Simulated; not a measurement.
# NiF6Pt, r2SCAN +U: a self-consistent calculation at fixed positions

Program: an electronic-structure code (development build), plane waves with its own PAW datasets. The cell is a slab in vacuum. It was generated, and needn't be a real material.

## Input

Lengths are in Å, energies in eV and positions fractional. Keys for the starting density, mixing and convergence are left out.

```yaml
crystal:
  lattice:
    - [5.325383, 0.0, 0.0]
    - [-0.127592, 5.211551, 0.0]
    - [0.0, 0.0, 15.279559]
  atoms:
    - { symbol: Ni, position: [0.630294, 0.342064, 0.070488], spin: 2.0 }
    - { symbol: F, position: [0.849602, 0.002268, 0.043572] }
    - { symbol: F, position: [0.11361, 0.965171, 0.195838] }
    - { symbol: F, position: [0.955385, 0.538409, 0.106439] }
    - { symbol: F, position: [0.44474, 0.630776, 0.101029] }
    - { symbol: F, position: [0.626946, 0.197103, 0.199686] }
    - { symbol: F, position: [0.333603, 0.129401, 0.040688] }
    - { symbol: Pt, position: [0.139565, 0.832288, 0.068911] }
kpoints:
  mp_grid: { grid: [4, 4, 1], shift: [0.0, 0.0, 0.0] }
magnetization:
  spin_polarized: true
scf:
  occupations: { method: gaussian, width: 0.064 }
hamiltonian:
  pseudopotentials: { kind: paw }
  xc: r2scan
  hubbard:
    projectors: atomic
    sites: [{ species: Ni, l: d, u: 4.92, j: 0.58 }]
basis:
  ecutwfc: 500
```

## Result

- Free energy: -23232.1881 eV per cell, -2904.0235 eV per atom (its zero depends on the PAW datasets)
- Energy extrapolated to zero smearing: -23232.1872 eV per cell
- Valence electrons: 78
- k-points at the start of the run: 10
- Spin: collinear
- Total spin moment of the cell: about 2.0 μB

Electrons near each atom are the smooth valence density's integral over a sphere (radii in Å: Ni 1.38, F 0.96, Pt 1.40). The spheres may overlap, only waves up to 11 Å⁻¹ are summed, and the values aren't ionic charges. The spin moments are the program's own, from other spheres that don't overlap.

| Atom | Electrons | Spin moment, μB |
|---|---|---|
| Ni 1 | 17.21 | 1.72 |
| F 2 | 6.79 | 0.03 |
| F 3 | 6.53 | -0.11 |
| F 4 | 6.77 | 0.01 |
| F 5 | 6.75 | 0.02 |
| F 6 | 6.50 | 0.47 |
| F 7 | 6.81 | 0.01 |
| Pt 8 | 17.47 | -0.14 |

Eigenvalues of the Hubbard occupation matrices (spin up; spin down):

- Ni 1 3d: 0.99 0.99 1.00 1.00 1.00; 0.11 0.13 1.00 1.00 1.00

Long-wave Fourier components of the smooth valence density, as its integral over the cell times exp(-iG·r), in electrons:

| h k l | d, Å | Re | Im |
|---|---|---|---|
| 0 0 1 | 15.280 | 60.6 | -40.4 |
| 0 0 2 | 7.640 | 25.5 | -53.6 |
| 1 0 0 | 5.324 | -0.41 | -0.11 |
| 0 1 0 | 5.212 | 7.36 | -3.77 |
| 0 0 3 | 5.093 | 1.11 | -43.3 |
| 1 0 1 | 5.027 | -0.07 | -0.46 |
| 1 0 -1 | 5.027 | -1.12 | -0.50 |
| 0 1 1 | 4.933 | 1.27 | -5.12 |
| 0 1 -1 | 4.933 | 5.90 | 2.01 |
| 1 0 2 | 4.368 | -0.63 | -0.46 |
| 1 0 -2 | 4.368 | -1.35 | -1.38 |
| 0 1 2 | 4.305 | -0.72 | 1.94 |
| 0 1 -2 | 4.305 | -0.82 | 0.03 |
| 0 0 4 | 3.820 | -6.25 | -31.9 |

This state isn't known to be the ground state.
